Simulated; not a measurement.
# WNa, PBE: a self-consistent calculation at fixed positions

Program: an electronic-structure code (development build), plane waves with its own PAW datasets. The cell is a crystal's, with a point defect. It was generated, and needn't be a real material.

## Input

Lengths are in Å, energies in eV and positions fractional. Keys for the starting density, mixing and convergence are left out.

```yaml
crystal:
  lattice:
    - [-0.047343, 2.629285, 2.693134]
    - [2.581969, -0.006953, 2.652745]
    - [2.660055, 2.666982, -0.085039]
  atoms:
    - { symbol: W, position: [0.992484, 0.99207, 0.994295] }
    - { symbol: Na, position: [0.497395, 0.515131, 0.494015] }
kpoints:
  mp_grid: { grid: [6, 6, 6], shift: [0.5, 0.0, 0.5] }
magnetization:
  spin_polarized: false
scf:
  occupations: { method: fermi_dirac, width: 0.018 }
  lower_state_search: "off"
hamiltonian:
  pseudopotentials: { kind: paw }
  xc: pbe
basis:
  ecutwfc: 420
```

## Result

- Free energy: -11864.7482 eV per cell, -5932.3741 eV per atom (its zero depends on the PAW datasets)
- Energy extrapolated to zero smearing: -11864.7461 eV per cell
- Valence electrons: 23
- k-points at the start of the run: 108
- Spin: not polarised

Electrons near each atom are the smooth valence density's integral over a sphere (radii in Å: W 1.40, Na 1.40). The spheres may overlap, only waves up to 11 Å⁻¹ are summed, and the values aren't ionic charges.

| Atom | Electrons |
|---|---|
| W 1 | 11.99 |
| Na 2 | 8.97 |

Long-wave Fourier components of the smooth valence density, as its integral over the cell times exp(-iG·r), in electrons:

| h k l | d, Å | Re | Im |
|---|---|---|---|
| 0 0 1 | 3.160 | 0.88 | 0.02 |
| 1 0 0 | 3.101 | 0.76 | 0.24 |
| 0 1 0 | 3.039 | 0.67 | 0.99 |
| 1 1 1 | 3.030 | 0.57 | 1.23 |
| 1 1 0 | 2.713 | 12.6 | 0.12 |
| 1 0 1 | 2.651 | 12.4 | 0.85 |
| 0 1 1 | 2.642 | 12.3 | 0.17 |
| 1 0 -1 | 1.939 | 8.93 | -0.07 |
| 0 1 -1 | 1.912 | 8.72 | -0.62 |
| 1 1 2 | 1.882 | 8.53 | 0.58 |
| 2 1 1 | 1.881 | 8.52 | 0.51 |
| 1 -1 0 | 1.861 | 8.43 | 0.55 |
| 1 2 1 | 1.850 | 8.30 | -0.05 |
| 1 1 -1 | 1.659 | -1.88 | 0.68 |

This state isn't known to be the ground state.
